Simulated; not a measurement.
# Si2Al2Sr3, PBE: a self-consistent calculation at fixed positions

Program: an electronic-structure code (development build), plane waves with its own PAW datasets. The cell is a slab in vacuum. It was generated, and needn't be a real material.

## Input

Lengths are in Å, energies in eV and positions fractional. Keys for the starting density, mixing and convergence are left out.

```yaml
crystal:
  lattice:
    - [4.024042, 0.0, 0.0]
    - [1.940452, 9.679833, 0.0]
    - [0.0, 0.0, 20.77163985]
  atoms:
    - { symbol: Si, position: [0.665946, 0.687923, 0.44653785] }
    - { symbol: Si, position: [0.395368, 0.213851, 0.51106332] }
    - { symbol: Al, position: [0.093627, 0.822491, 0.46249322] }
    - { symbol: Al, position: [0.952813, 0.075359, 0.49366534] }
    - { symbol: Sr, position: [0.554152, 0.883545, 0.59078821] }
    - { symbol: Sr, position: [0.82322, 0.357569, 0.40921179] }
    - { symbol: Sr, position: [0.230444, 0.541943, 0.54819094] }
kpoints:
  mp_grid: { grid: [5, 2, 1], shift: [0.0, 0.5, 0.0] }
magnetization:
  spin_polarized: false
scf:
  occupations: { method: fermi_dirac }
  lower_state_search: "off"
hamiltonian:
  pseudopotentials: { kind: paw }
  xc: pbe
efield:
  axis: 3
  dipole_correction: true
basis:
  ecutwfc: 420
```

## Result

- Free energy: -12977.6638 eV per cell, -1853.9520 eV per atom (its zero depends on the PAW datasets)
- Energy extrapolated to zero smearing: -12977.5688 eV per cell
- Valence electrons: 44
- k-points at the start of the run: 5
- Spin: not polarised

Electrons near each atom are the smooth valence density's integral over a sphere (radii in Å: Si 1.40, Al 1.40, Sr 1.40). The spheres may overlap, only waves up to 11 Å⁻¹ are summed, and the values aren't ionic charges.

| Atom | Electrons |
|---|---|
| Si 1 | 3.25 |
| Si 2 | 3.23 |
| Al 3 | 2.16 |
| Al 4 | 2.15 |
| Sr 5 | 8.00 |
| Sr 6 | 8.01 |
| Sr 7 | 8.03 |

Long-wave Fourier components of the smooth valence density, as its integral over the cell times exp(-iG·r), in electrons:

| h k l | d, Å | Re | Im |
|---|---|---|---|
| 0 0 1 | 20.772 | -39.2 | 1.10 |
| 0 0 2 | 10.386 | 26.9 | -1.95 |
| 0 1 0 | 9.680 | -4.68 | 2.51 |
| 0 1 1 | 8.774 | -1.26 | 1.89 |
| 0 1 -1 | 8.774 | 10.0 | -6.16 |
| 0 1 2 | 7.081 | 5.31 | -4.75 |
| 0 1 -2 | 7.081 | -12.4 | 7.23 |
| 0 0 3 | 6.924 | -12.0 | 2.58 |
| 0 1 3 | 5.631 | -6.27 | 4.69 |
| 0 1 -3 | 5.631 | 10.9 | -5.21 |
| 0 0 4 | 5.193 | -0.57 | -3.11 |
| 0 2 0 | 4.840 | 0.78 | 6.97 |
| 0 2 1 | 4.714 | -0.21 | -1.71 |
| 0 2 -1 | 4.714 | -1.53 | -8.45 |

This state isn't known to be the ground state.
